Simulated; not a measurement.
# Pd2, r2SCAN: a self-consistent calculation at fixed positions

Program: an electronic-structure code (development build), plane waves with its own PAW datasets. The system is an isolated atom, molecule or cluster in a periodic box.

## Input

Lengths are in Å, energies in eV and positions fractional. Keys for the starting density, mixing and convergence are left out.

```yaml
crystal:
  lattice:
    - [11.99142, 0.0, 0.0]
    - [0.0, 13.859287, 0.0]
    - [0.0, 0.0, 12.146089]
  atoms:
    - { symbol: Pd, position: [0.523891955, 0.589421449, 0.453912736], spin: -2.92 }
    - { symbol: Pd, position: [0.476108045, 0.410578551, 0.546087264], spin: -2.92 }
kpoints:
  mp_grid: { grid: [1, 1, 1], shift: [0.0, 0.0, 0.0] }
magnetization:
  spin_polarized: true
scf:
  occupations: { method: fermi_dirac }
  lower_state_search: "off"
hamiltonian:
  pseudopotentials: { kind: paw }
  xc: r2scan
basis:
  ecutwfc: 500
```

## Result

- Free energy: -13964.5038 eV per cell, -6982.2519 eV per atom (its zero depends on the PAW datasets)
- Valence electrons: 36
- Spin: collinear
- Total spin moment of the cell: about -1.9 μB

Electrons near each atom are the smooth valence density's integral over a sphere (radii in Å: Pd 1.40). The spheres may overlap, only waves up to 11 Å⁻¹ are summed, and the values aren't ionic charges. The spin moments are the program's own, from other spheres that don't overlap.

| Atom | Electrons | Spin moment, μB |
|---|---|---|
| Pd 1 | 16.91 | -0.59 |
| Pd 2 | 16.91 | -0.59 |

Long-wave Fourier components of the smooth valence density, as its integral over the cell times exp(-iG·r), in electrons:

| h k l | d, Å | Re | Im |
|---|---|---|---|
| 0 1 0 | 13.859 | -29.8 | 0.00 |
| 0 0 1 | 12.146 | -33.5 | 0.00 |
| 1 0 0 | 11.991 | -34.5 | 0.00 |
| 0 1 1 | 9.135 | 32.9 | 0.00 |
| 0 1 -1 | 9.135 | 22.7 | 0.00 |
| 1 1 0 | 9.068 | 26.0 | 0.00 |
| 1 -1 0 | 9.068 | 31.3 | 0.00 |
| 1 0 1 | 8.533 | 33.6 | 0.00 |
| 1 0 -1 | 8.533 | 30.7 | 0.00 |
| 1 1 1 | 7.266 | -30.3 | 0.00 |
| 1 1 -1 | 7.266 | -18.1 | 0.00 |
| 1 -1 1 | 7.266 | -25.4 | 0.00 |
| 1 -1 -1 | 7.266 | -32.9 | 0.00 |
| 0 2 0 | 6.930 | 14.4 | 0.00 |

This state isn't known to be the ground state.
